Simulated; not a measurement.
# RhLiPt2, a composed functional: a self-consistent calculation at fixed positions

Program: an electronic-structure code (development build), plane waves with its own PAW datasets. The cell is a known structure type with other elements put in, then strained and with its atoms displaced. It was generated, and needn't be a real material.

## Input

Lengths are in Å, energies in eV and positions fractional. Keys for the starting density, mixing and convergence are left out.

```yaml
crystal:
  lattice:
    - [3.228007, 0.002331, 0.013837]
    - [-1.611985, 2.849969, -0.040483]
    - [-1.591491, 0.888041, 5.076479]
  atoms:
    - { symbol: Rh, position: [0.035751, 0.998943, 0.998805] }
    - { symbol: Li, position: [0.539767, 0.516365, 0.503253] }
    - { symbol: Pt, position: [0.27586, 0.809445, 0.721004] }
    - { symbol: Pt, position: [0.767277, 0.237899, 0.256063] }
kpoints:
  mp_grid: { grid: [6, 6, 4], shift: [0.5, 0.5, 0.5] }
magnetization:
  spin_polarized: false
scf:
  occupations: { method: fermi_dirac, width: 0.1108 }
  lower_state_search: "off"
hamiltonian:
  pseudopotentials: { kind: paw }
  xc: { exchange: r2scan, correlation: pbesol }
basis:
  ecutwfc: 500
```

## Result

- Free energy: -31724.4190 eV per cell, -7931.1048 eV per atom (its zero depends on the PAW datasets)
- Energy extrapolated to zero smearing: -31724.3455 eV per cell
- Valence electrons: 56
- k-points at the start of the run: 72
- Spin: not polarised

Electrons near each atom are the smooth valence density's integral over a sphere (radii in Å: Rh 1.40, Li 1.40, Pt 1.40). The spheres may overlap, only waves up to 11 Å⁻¹ are summed, and the values aren't ionic charges.

| Atom | Electrons |
|---|---|
| Rh 1 | 17.56 |
| Li 2 | 5.05 |
| Pt 3 | 17.64 |
| Pt 4 | 17.70 |

Long-wave Fourier components of the smooth valence density, as its integral over the cell times exp(-iG·r), in electrons:

| h k l | d, Å | Re | Im |
|---|---|---|---|
| 0 0 1 | 5.093 | 8.55 | -0.06 |
| 0 1 0 | 2.814 | 12.8 | -0.43 |
| 1 0 0 | 2.762 | 7.45 | -1.69 |
| 1 -1 -1 | 2.752 | 6.13 | -1.99 |
| 1 -1 0 | 2.651 | -7.83 | -2.73 |
| 0 1 1 | 2.650 | -7.74 | 1.38 |
| 1 0 -1 | 2.642 | -7.60 | 1.32 |
| 0 0 2 | 2.547 | -6.80 | -2.53 |
| 0 1 -1 | 2.311 | 24.6 | -3.44 |
| 1 0 1 | 2.259 | 24.9 | -3.15 |
| 1 -1 -2 | 2.242 | 24.6 | -4.12 |
| 1 -1 1 | 2.087 | 9.64 | -0.97 |
| 1 0 -2 | 2.073 | 8.61 | -2.29 |
| 0 1 2 | 2.060 | 5.43 | 0.37 |

This state isn't known to be the ground state.
